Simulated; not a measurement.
# Ba2CaOsO6, a composed functional: a self-consistent calculation at fixed positions

Program: an electronic-structure code (development build), plane waves with its own PAW datasets. The cell is strained, with displaced atoms. It was generated, and needn't be a real material.

## Input

Lengths are in Å, energies in eV and positions fractional. Keys for the starting density, mixing and convergence are left out.

```yaml
crystal:
  lattice:
    - [0.026083, 4.417644, 4.043793]
    - [4.236245, 0.009437, 4.060439]
    - [4.21527, 4.413315, 0.030412]
  atoms:
    - { symbol: Ba, position: [0.207502, 0.288502, 0.257029] }
    - { symbol: Ba, position: [0.738415, 0.784881, 0.724596] }
    - { symbol: Ca, position: [0.534627, 0.48944, 0.482599] }
    - { symbol: Os, position: [0.002445, 0.019066, 0.011204] }
    - { symbol: O, position: [0.768307, 0.20183, 0.263227] }
    - { symbol: O, position: [0.248898, 0.78383, 0.232234] }
    - { symbol: O, position: [0.255318, 0.751054, 0.766961] }
    - { symbol: O, position: [0.756231, 0.209954, 0.8334] }
    - { symbol: O, position: [0.20059, 0.262524, 0.762334] }
    - { symbol: O, position: [0.749876, 0.800313, 0.230559] }
kpoints:
  mp_grid: { grid: [4, 4, 4], shift: [0.5, 0.0, 0.5] }
magnetization:
  spin_polarized: false
scf:
  occupations: { method: cold, width: 0.0986 }
  lower_state_search: "off"
hamiltonian:
  pseudopotentials: { kind: paw }
  xc: { exchange: slater, correlation: pbe }
basis:
  ecutwfc: 420
```

## Result

- Free energy: -27503.9414 eV per cell, -2750.3941 eV per atom (its zero depends on the PAW datasets)
- Energy extrapolated to zero smearing: -27503.9414 eV per cell
- Valence electrons: 82
- k-points at the start of the run: 32
- Spin: not polarised

Electrons near each atom are the smooth valence density's integral over a sphere (radii in Å: Ba 1.40, Ca 1.40, Os 1.40, O 0.95). The spheres may overlap, only waves up to 11 Å⁻¹ are summed, and the values aren't ionic charges.

| Atom | Electrons |
|---|---|
| Ba 1 | 7.32 |
| Ba 2 | 7.34 |
| Ca 3 | 8.87 |
| Os 4 | 15.97 |
| O 5 | 5.71 |
| O 6 | 5.53 |
| O 7 | 5.50 |
| O 8 | 5.62 |
| O 9 | 5.69 |
| O 10 | 5.64 |

Long-wave Fourier components of the smooth valence density, as its integral over the cell times exp(-iG·r), in electrons:

| h k l | d, Å | Re | Im |
|---|---|---|---|
| 1 1 1 | 4.890 | 9.03 | -2.40 |
| 0 1 0 | 4.876 | 9.89 | -1.71 |
| 1 0 0 | 4.848 | 8.35 | 1.83 |
| 0 0 1 | 4.841 | 7.92 | -2.45 |
| 1 0 1 | 4.411 | 18.8 | -2.13 |
| 0 1 1 | 4.213 | 17.6 | -3.34 |
| 1 1 0 | 4.037 | 18.0 | -0.72 |
| 1 1 2 | 3.048 | 13.8 | 2.70 |
| 1 -1 0 | 3.045 | 11.8 | 7.41 |
| 2 1 1 | 2.983 | 12.4 | -2.32 |
| 0 1 -1 | 2.973 | 13.4 | -0.26 |
| 1 2 1 | 2.931 | 11.9 | -4.98 |
| 1 0 -1 | 2.898 | 11.0 | -0.33 |
| 2 1 2 | 2.632 | 1.56 | 0.08 |

This state isn't known to be the ground state.
